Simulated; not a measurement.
# Ni2YSi2, HSE06: a self-consistent calculation at fixed positions

Program: an electronic-structure code (development build), plane waves with its own PAW datasets. The cell is a known structure type with other elements put in, at an estimated volume. It was generated, and needn't be a real material.

## Input

Lengths are in Å, energies in eV and positions fractional. Keys for the starting density, mixing and convergence are left out.

```yaml
crystal:
  lattice:
    - [0.0, 3.95567654, 0.0]
    - [3.95567654, 0.0, 0.0]
    - [1.97783877, 1.97783877, -4.86716384]
  atoms:
    - { symbol: Ni, position: [0.75, 0.25, 0.5], spin: 2.0 }
    - { symbol: Ni, position: [0.25, 0.75, 0.5], spin: 2.0 }
    - { symbol: "Y", position: [0.0, 0.0, 0.0] }
    - { symbol: Si, position: [0.375, 0.375, 0.25] }
    - { symbol: Si, position: [0.625, 0.625, 0.75] }
kpoints:
  mp_grid: { grid: [5, 5, 4], shift: [0, 0, 0] }
magnetization:
  spin_polarized: true
scf:
  occupations: { method: fermi_dirac }
hamiltonian:
  pseudopotentials: { kind: paw }
  xc: hse06
basis:
  ecutwfc: 420
```

## Result

- Free energy: -16803.5389 eV per cell, -3360.7078 eV per atom (its zero depends on the PAW datasets)
- Energy extrapolated to zero smearing: -16803.5216 eV per cell
- Valence electrons: 55
- k-points at the start of the run: 33
- Spin: collinear
- Total spin moment of the cell: about 1.4 μB

Electrons near each atom are the smooth valence density's integral over a sphere (radii in Å: Ni 1.38, Y 1.40, Si 1.40). The spheres may overlap, only waves up to 11 Å⁻¹ are summed, and the values aren't ionic charges. The spin moments are the program's own, from other spheres that don't overlap.

| Atom | Electrons | Spin moment, μB |
|---|---|---|
| Ni 1 | 17.95 | 0.71 |
| Ni 2 | 17.95 | 0.71 |
| Y 3 | 8.88 | 0.06 |
| Si 4 | 3.71 | 0.01 |
| Si 5 | 3.71 | 0.01 |

Long-wave Fourier components of the smooth valence density, as its integral over the cell times exp(-iG·r), in electrons:

| h k l | d, Å | Re | Im |
|---|---|---|---|
| 0 0 1 | 4.867 | -24.2 | 0.00 |
| 0 1 1 | 3.665 | 3.98 | 0.00 |
| 1 0 1 | 3.665 | 3.98 | 0.00 |
| 0 1 0 | 3.665 | 3.98 | 0.00 |
| 1 0 0 | 3.665 | 3.98 | 0.00 |
| 1 1 1 | 2.797 | -19.9 | 0.00 |
| 1 -1 0 | 2.797 | -19.9 | 0.00 |
| 0 1 2 | 2.509 | 4.87 | 0.00 |
| 0 1 -1 | 2.509 | 4.87 | 0.00 |
| 1 0 2 | 2.509 | 4.87 | 0.00 |
| 1 0 -1 | 2.509 | 4.87 | 0.00 |
| 0 0 2 | 2.434 | 27.1 | 0.00 |
| 1 1 2 | 2.425 | 28.1 | 0.00 |
| 1 1 0 | 2.425 | 28.1 | 0.00 |

This state isn't known to be the ground state.
